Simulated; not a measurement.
# K6F12Rh2, PBE: a self-consistent calculation at fixed positions

Program: an electronic-structure code (development build), plane waves with its own PAW datasets. The cell is a slab in vacuum. It was generated, and needn't be a real material.

## Input

Lengths are in Å, energies in eV and positions fractional. Keys for the starting density, mixing and convergence are left out.

```yaml
crystal:
  lattice:
    - [6.025274, 0.0, 0.0]
    - [0.254812, 5.980657, 0.0]
    - [0.0, 0.0, 15.738238]
  atoms:
    - { symbol: K, position: [0.900409, 0.113112, 0.212263] }
    - { symbol: K, position: [0.385209, 0.636165, 0.482297] }
    - { symbol: F, position: [0.884758, 0.134802, 0.059497] }
    - { symbol: F, position: [0.400016, 0.636211, 0.326892] }
    - { symbol: F, position: [0.610776, 0.862846, 0.207165] }
    - { symbol: F, position: [0.127963, 0.35202, 0.48375] }
    - { symbol: F, position: [0.36606, 0.624744, 0.083218] }
    - { symbol: F, position: [0.893341, 0.13378, 0.362965] }
    - { symbol: F, position: [0.178122, 0.399821, 0.211375] }
    - { symbol: F, position: [0.671402, 0.921426, 0.479794] }
    - { symbol: F, position: [0.163203, 0.846646, 0.208708] }
    - { symbol: F, position: [0.671041, 0.344945, 0.48136] }
    - { symbol: F, position: [0.630328, 0.397477, 0.207176] }
    - { symbol: F, position: [0.135414, 0.90325, 0.48025] }
    - { symbol: Rh, position: [0.381493, 0.615972, 0.21118] }
    - { symbol: Rh, position: [0.892019, 0.132018, 0.487016] }
    - { symbol: K, position: [0.899578, 0.62896, 0.084323] }
    - { symbol: K, position: [0.40287, 0.10547, 0.350096] }
    - { symbol: K, position: [0.415827, 0.100674, 0.072265] }
    - { symbol: K, position: [0.880216, 0.61987, 0.354067] }
kpoints:
  mp_grid: { grid: [3, 3, 1], shift: [0.0, 0.0, 0.0] }
magnetization:
  spin_polarized: false
scf:
  occupations: { method: fermi_dirac }
  lower_state_search: "off"
hamiltonian:
  pseudopotentials: { kind: paw }
  xc: pbe
basis:
  ecutwfc: 420
```

## Result

- Free energy: -31742.3354 eV per cell, -1587.1168 eV per atom (its zero depends on the PAW datasets)
- Energy extrapolated to zero smearing: -31742.2584 eV per cell
- Valence electrons: 172
- k-points at the start of the run: 5
- Spin: not polarised

Electrons near each atom are the smooth valence density's integral over a sphere (radii in Å: K 1.40, F 0.96, Rh 1.40). The spheres may overlap, only waves up to 11 Å⁻¹ are summed, and the values aren't ionic charges.

| Atom | Electrons |
|---|---|
| K 1 | 8.10 |
| K 2 | 8.04 |
| F 3 | 6.66 |
| F 4 | 6.79 |
| F 5 | 6.70 |
| F 6 | 6.71 |
| F 7 | 6.69 |
| F 8 | 6.70 |
| F 9 | 6.79 |
| F 10 | 6.75 |
| F 11 | 6.78 |
| F 12 | 6.80 |
| F 13 | 6.73 |
| F 14 | 6.74 |
| Rh 15 | 17.35 |
| Rh 16 | 16.99 |
| K 17 | 7.80 |
| K 18 | 7.81 |
| K 19 | 7.79 |
| K 20 | 7.80 |

Long-wave Fourier components of the smooth valence density, as its integral over the cell times exp(-iG·r), in electrons:

| h k l | d, Å | Re | Im |
|---|---|---|---|
| 0 0 1 | 15.738 | -30.0 | -96.9 |
| 0 0 2 | 7.869 | 13.2 | -10.3 |
| 1 0 0 | 6.020 | -0.11 | -0.72 |
| 0 1 0 | 5.981 | 1.96 | -0.43 |
| 1 0 1 | 5.622 | -18.1 | -0.25 |
| 1 0 -1 | 5.622 | -3.53 | -17.7 |
| 0 1 1 | 5.591 | -1.43 | 18.8 |
| 0 1 -1 | 5.591 | -19.2 | 3.96 |
| 0 0 3 | 5.246 | -48.3 | -14.6 |
| 1 0 2 | 4.781 | 11.4 | 20.3 |
| 1 0 -2 | 4.781 | 24.3 | 9.31 |
| 0 1 2 | 4.761 | 24.7 | -11.2 |
| 0 1 -2 | 4.761 | 11.3 | -25.1 |
| 1 1 0 | 4.336 | 40.1 | -3.00 |

This state isn't known to be the ground state.
